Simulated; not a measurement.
# HfAs, a composed functional: a self-consistent calculation at fixed positions

Program: an electronic-structure code (development build), plane waves with its own PAW datasets. The cell is a known structure type with other elements put in, at an estimated volume. It was generated, and needn't be a real material.

## Input

Lengths are in Å, energies in eV and positions fractional. Keys for the starting density, mixing and convergence are left out.

```yaml
crystal:
  lattice:
    - [0.0, 2.793039, 2.793039]
    - [2.793039, 0.0, 2.793039]
    - [2.793039, 2.793039, 0.0]
  atoms:
    - { symbol: Hf, position: [0.0, 0.0, 0.0] }
    - { symbol: As, position: [0.5, 0.5, 0.5] }
kpoints:
  mp_grid: { grid: [3, 3, 3], shift: [0, 0, 0] }
magnetization:
  spin_polarized: false
scf:
  occupations: { method: cold, width: 0.1737 }
hamiltonian:
  pseudopotentials: { kind: paw }
  xc:
    exchange: pbe
    correlation: pbe
    exx: { coeff: 0.458, omega: 0.118 }
basis:
  ecutwfc: 420
```

## Result

The hybrid ran on the mesh above. Its free energy and density were then corrected to a 6×6×6 mesh, by adding the change that a PBE run showed between the two meshes.

- Free energy: -20582.3367 eV per cell, -10291.1684 eV per atom (its zero depends on the PAW datasets)
- Valence electrons: 41
- k-points at the start of the run: 4
- Spin: not polarised

Electrons near each atom are the smooth valence density's integral over a sphere (radii in Å: Hf 1.40, As 1.40). The spheres may overlap, only waves up to 11 Å⁻¹ are summed, and the values aren't ionic charges.

| Atom | Electrons |
|---|---|
| Hf 1 | 23.70 |
| As 2 | 14.34 |

Long-wave Fourier components of the smooth valence density, as the integral over the cell of the density times exp(-iG·r), in electrons:

| h k l | d, Å | Re | Im |
|---|---|---|---|
| 0 0 1 | 3.225 | 7.47 | 0.00 |
| 0 1 0 | 3.225 | 7.47 | 0.00 |
| 1 0 0 | 3.225 | 7.47 | 0.00 |
| 1 1 1 | 3.225 | 7.47 | 0.00 |
| 0 1 1 | 2.793 | 26.0 | 0.00 |
| 1 0 1 | 2.793 | 26.0 | 0.00 |
| 1 1 0 | 2.793 | 26.0 | 0.00 |
| 0 1 -1 | 1.975 | 19.0 | 0.00 |
| 1 0 -1 | 1.975 | 19.0 | 0.00 |
| 1 1 2 | 1.975 | 19.0 | 0.00 |
| 1 2 1 | 1.975 | 19.0 | 0.00 |
| 1 -1 0 | 1.975 | 19.0 | 0.00 |
| 2 1 1 | 1.975 | 19.0 | 0.00 |
| 0 1 2 | 1.684 | 3.81 | 0.00 |

This state isn't known to be the ground state.
